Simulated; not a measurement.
# Se8Cd2Ga2Ag4, a composed functional: a self-consistent calculation at fixed positions

Program: an electronic-structure code (development build), plane waves with its own PAW datasets. The cell is a known structure type with other elements put in, at an estimated volume. It was generated, and needn't be a real material.

## Input

Lengths are in Å, energies in eV and positions fractional. Keys for the starting density, mixing and convergence are left out.

```yaml
crystal:
  lattice:
    - [8.229608, 0.0, 0.0]
    - [0.0, 7.139265, 0.0]
    - [0.0, 0.0, 6.798934]
  atoms:
    - { symbol: Se, position: [0.0, 0.637, 0.148] }
    - { symbol: Se, position: [0.5, 0.363, 0.648] }
    - { symbol: Cd, position: [0.0, 0.6398, 0.53] }
    - { symbol: Cd, position: [0.5, 0.3602, 0.03] }
    - { symbol: Se, position: [0.256, 0.178, 0.13] }
    - { symbol: Se, position: [0.244, 0.822, 0.63] }
    - { symbol: Se, position: [0.744, 0.178, 0.13] }
    - { symbol: Se, position: [0.756, 0.822, 0.63] }
    - { symbol: Ga, position: [0.0, 0.339, 0.03] }
    - { symbol: Ga, position: [0.5, 0.661, 0.53] }
    - { symbol: Ag, position: [0.2505, 0.1579, 0.502] }
    - { symbol: Ag, position: [0.2495, 0.8421, 0.002] }
    - { symbol: Ag, position: [0.7495, 0.1579, 0.502] }
    - { symbol: Ag, position: [0.7505, 0.8421, 0.002] }
    - { symbol: Se, position: [0.0, 0.32, 0.663] }
    - { symbol: Se, position: [0.5, 0.68, 0.163] }
kpoints:
  mp_grid: { grid: [3, 3, 3], shift: [0.5, 0.5, 0.5] }
magnetization:
  spin_polarized: false
scf:
  occupations: { method: fermi_dirac }
  lower_state_search: "off"
hamiltonian:
  pseudopotentials: { kind: paw }
  xc: { exchange: r2scan, correlation: pbesol }
basis:
  ecutwfc: 500
```

## Result

- Free energy: -98473.5590 eV per cell, -6154.5974 eV per atom (its zero depends on the PAW datasets)
- Energy extrapolated to zero smearing: -98473.4131 eV per cell
- Valence electrons: 270
- k-points at the start of the run: 8
- Spin: not polarised

Electrons near each atom are the smooth valence density's integral over a sphere (radii in Å: Se 1.40, Cd 1.40, Ga 1.40, Ag 1.40). The spheres may overlap, only waves up to 11 Å⁻¹ are summed, and the values aren't ionic charges.

| Atom | Electrons |
|---|---|
| Se 1 | 15.16 |
| Se 2 | 15.16 |
| Cd 3 | 18.92 |
| Cd 4 | 18.92 |
| Se 5 | 15.20 |
| Se 6 | 15.20 |
| Se 7 | 15.20 |
| Se 8 | 15.20 |
| Ga 9 | 12.08 |
| Ga 10 | 12.08 |
| Ag 11 | 18.09 |
| Ag 12 | 18.09 |
| Ag 13 | 18.09 |
| Ag 14 | 18.09 |
| Se 15 | 15.18 |
| Se 16 | 15.18 |

Long-wave Fourier components of the smooth valence density, as its integral over the cell times exp(-iG·r), in electrons:

| h k l | d, Å | Re | Im |
|---|---|---|---|
| 0 1 0 | 7.139 | -3.84 | 0.00 |
| 1 1 0 | 5.393 | 0.00 | 5.56 |
| 1 -1 0 | 5.393 | 0.00 | -5.56 |
| 1 0 1 | 5.242 | -10.9 | 5.27 |
| 1 0 -1 | 5.242 | -10.9 | -5.27 |
| 0 1 1 | 4.923 | -5.71 | 1.68 |
| 0 1 -1 | 4.923 | 5.71 | 1.68 |
| 1 1 1 | 4.225 | 4.32 | 2.98 |
| 1 1 -1 | 4.225 | 4.32 | -2.98 |
| 1 -1 1 | 4.225 | 4.32 | 2.98 |
| 1 -1 -1 | 4.225 | 4.32 | -2.98 |
| 2 0 0 | 4.115 | -7.97 | 0.00 |
| 0 2 0 | 3.570 | -85.4 | 0.00 |
| 2 1 0 | 3.565 | -107 | 0.00 |

This state isn't known to be the ground state.
